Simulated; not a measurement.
# Rb2Li2Cu2O8, PBE: a self-consistent calculation at fixed positions

Program: an electronic-structure code (development build), plane waves with its own PAW datasets. The cell is a known structure type with other elements put in, at an estimated volume. It was generated, and needn't be a real material.

## Input

Lengths are in Å, energies in eV and positions fractional. Keys for the starting density, mixing and convergence are left out.

```yaml
crystal:
  lattice:
    - [5.49914952, 0.0, 0.0]
    - [-2.74957476, 4.7624074, 0.0]
    - [0.0, 0.0, 9.26300296]
  atoms:
    - { symbol: Rb, position: [0.0, 0.0, 0.0], spin: 0.0 }
    - { symbol: Rb, position: [0.0, 0.0, 0.5], spin: 0.0 }
    - { symbol: Li, position: [0.3333, 0.6667, 0.183], spin: 0.0 }
    - { symbol: Li, position: [0.6667, 0.3333, 0.683], spin: 0.0 }
    - { symbol: Cu, position: [0.3333, 0.6667, 0.7931], spin: 1.0 }
    - { symbol: Cu, position: [0.6667, 0.3333, 0.2931], spin: 1.0 }
    - { symbol: O, position: [0.3333, 0.6667, 0.9706], spin: 0.0 }
    - { symbol: O, position: [0.6667, 0.3333, 0.4706], spin: 0.0 }
    - { symbol: O, position: [0.3951, 0.3567, 0.2357], spin: 0.0 }
    - { symbol: O, position: [0.6433, 0.0384, 0.2357], spin: 0.0 }
    - { symbol: O, position: [0.9616, 0.6049, 0.2357], spin: 0.0 }
    - { symbol: O, position: [0.3567, 0.3951, 0.7357], spin: 0.0 }
    - { symbol: O, position: [0.0384, 0.6433, 0.7357], spin: 0.0 }
    - { symbol: O, position: [0.6049, 0.9616, 0.7357], spin: 0.0 }
kpoints:
  mp_grid: { grid: [4, 4, 2], shift: [0.0, 0.0, 0.0] }
magnetization:
  spin_polarized: true
scf:
  occupations: { method: fermi_dirac }
hamiltonian:
  pseudopotentials: { kind: paw }
  xc: pbe
basis:
  ecutwfc: 420
```

## Result

- Free energy: -24719.6687 eV per cell, -1765.6906 eV per atom (its zero depends on the PAW datasets)
- Energy extrapolated to zero smearing: -24719.4916 eV per cell
- Valence electrons: 110
- k-points at the start of the run: 14
- Spin: collinear
- Total spin moment of the cell: about 1.4 μB

Electrons near each atom are the smooth valence density's integral over a sphere (radii in Å: Rb 1.40, Li 1.40, Cu 1.40, O 0.95). The spheres may overlap, only waves up to 11 Å⁻¹ are summed, and the values aren't ionic charges. The spin moments are the program's own, from other spheres that don't overlap.

| Atom | Electrons | Spin moment, μB |
|---|---|---|
| Rb 1 | 7.46 | 0.00 |
| Rb 2 | 7.46 | 0.00 |
| Li 3 | 3.49 | 0.00 |
| Li 4 | 3.49 | 0.00 |
| Cu 5 | 21.79 | 0.20 |
| Cu 6 | 21.79 | 0.20 |
| O 7 | 5.61 | 0.07 |
| O 8 | 5.61 | 0.07 |
| O 9 | 5.60 | 0.09 |
| O 10 | 5.61 | 0.09 |
| O 11 | 5.60 | 0.09 |
| O 12 | 5.60 | 0.09 |
| O 13 | 5.61 | 0.09 |
| O 14 | 5.60 | 0.09 |

Long-wave Fourier components of the smooth valence density, as its integral over the cell times exp(-iG·r), in electrons:

| h k l | d, Å | Re | Im |
|---|---|---|---|
| 0 1 0 | 4.762 | -16.3 | 0.00 |
| 1 0 0 | 4.762 | -16.3 | 0.00 |
| 1 -1 0 | 4.762 | -16.4 | 0.00 |
| 0 0 2 | 4.631 | -40.5 | 11.6 |
| 0 1 1 | 4.235 | -29.3 | 17.5 |
| 0 1 -1 | 4.235 | 29.3 | 17.5 |
| 1 0 1 | 4.235 | 29.3 | -17.5 |
| 1 0 -1 | 4.235 | -29.3 | -17.5 |
| 1 -1 1 | 4.235 | -29.3 | 17.5 |
| 1 -1 -1 | 4.235 | 29.3 | 17.5 |
| 0 1 2 | 3.320 | 23.0 | -7.11 |
| 0 1 -2 | 3.320 | 23.0 | 7.11 |
| 1 0 2 | 3.320 | 23.0 | -7.11 |
| 1 0 -2 | 3.320 | 23.0 | 7.11 |

This state isn't known to be the ground state.
